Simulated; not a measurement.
# As8Zn8, a composed functional: a self-consistent calculation at fixed positions

Program: an electronic-structure code (development build), plane waves with its own PAW datasets. The cell is strained, with displaced atoms. It was generated, and needn't be a real material.

## Input

Lengths are in Å, energies in eV and positions fractional. Keys for the starting density, mixing and convergence are left out.

```yaml
crystal:
  lattice:
    - [5.749789, -0.0034, 0.002062]
    - [-0.004371, 7.409566, -0.001634]
    - [0.002753, -0.001697, 7.688268]
  atoms:
    - { symbol: As, position: [0.136584, 0.086766, 0.101455] }
    - { symbol: As, position: [0.362469, 0.917207, 0.597456] }
    - { symbol: As, position: [0.622592, 0.422403, 0.905097] }
    - { symbol: As, position: [0.872458, 0.580282, 0.399431] }
    - { symbol: As, position: [0.858741, 0.939302, 0.911064] }
    - { symbol: As, position: [0.64718, 0.05717, 0.431412] }
    - { symbol: As, position: [0.367948, 0.580272, 0.096147] }
    - { symbol: As, position: [0.11379, 0.393518, 0.601984] }
    - { symbol: Zn, position: [0.537566, 0.614182, 0.639015] }
    - { symbol: Zn, position: [0.953586, 0.396315, 0.142279] }
    - { symbol: Zn, position: [0.045346, 0.865056, 0.358478] }
    - { symbol: Zn, position: [0.455056, 0.146964, 0.865015] }
    - { symbol: Zn, position: [0.453277, 0.379522, 0.379925] }
    - { symbol: Zn, position: [0.0665, 0.652671, 0.874579] }
    - { symbol: Zn, position: [0.947038, 0.134022, 0.64136] }
    - { symbol: Zn, position: [0.56447, 0.865557, 0.158795] }
kpoints:
  mp_grid: { grid: [3, 3, 3], shift: [0.5, 0.5, 0.0] }
magnetization:
  spin_polarized: false
scf:
  occupations: { method: fermi_dirac }
  lower_state_search: "off"
hamiltonian:
  pseudopotentials: { kind: paw }
  xc: { exchange: { rpbe: 0.61, pbe: 0.39 }, correlation: pbe }
basis:
  ecutwfc: 420
```

## Result

- Free energy: -65456.9663 eV per cell, -4091.0604 eV per atom (its zero depends on the PAW datasets)
- Energy extrapolated to zero smearing: -65456.9574 eV per cell
- Valence electrons: 216
- k-points at the start of the run: 14
- Spin: not polarised

Electrons near each atom are the smooth valence density's integral over a sphere (radii in Å: As 1.40, Zn 1.40). The spheres may overlap, only waves up to 11 Å⁻¹ are summed, and the values aren't ionic charges.

| Atom | Electrons |
|---|---|
| As 1 | 14.09 |
| As 2 | 14.16 |
| As 3 | 14.24 |
| As 4 | 14.15 |
| As 5 | 14.14 |
| As 6 | 14.21 |
| As 7 | 14.18 |
| As 8 | 14.19 |
| Zn 9 | 11.18 |
| Zn 10 | 11.22 |
| Zn 11 | 11.26 |
| Zn 12 | 11.27 |
| Zn 13 | 11.09 |
| Zn 14 | 11.13 |
| Zn 15 | 11.50 |
| Zn 16 | 11.17 |

Long-wave Fourier components of the smooth valence density, as its integral over the cell times exp(-iG·r), in electrons:

| h k l | d, Å | Re | Im |
|---|---|---|---|
| 0 0 1 | 7.688 | -1.54 | 0.40 |
| 0 1 0 | 7.410 | -0.48 | -0.20 |
| 1 0 0 | 5.750 | 0.88 | 0.88 |
| 0 1 -1 | 5.336 | -9.34 | -1.47 |
| 0 1 1 | 5.334 | 4.77 | 2.78 |
| 1 0 1 | 4.606 | 1.12 | -5.61 |
| 1 0 -1 | 4.603 | -0.85 | 1.28 |
| 1 -1 0 | 4.545 | 2.93 | 3.98 |
| 1 1 0 | 4.540 | 2.47 | 1.18 |
| 1 -1 1 | 3.914 | 12.6 | -3.60 |
| 1 -1 -1 | 3.911 | 13.6 | -1.79 |
| 1 1 1 | 3.910 | 13.0 | 10.3 |
| 1 1 -1 | 3.909 | 15.0 | -2.10 |
| 0 0 2 | 3.844 | 22.9 | -1.74 |

This state isn't known to be the ground state.
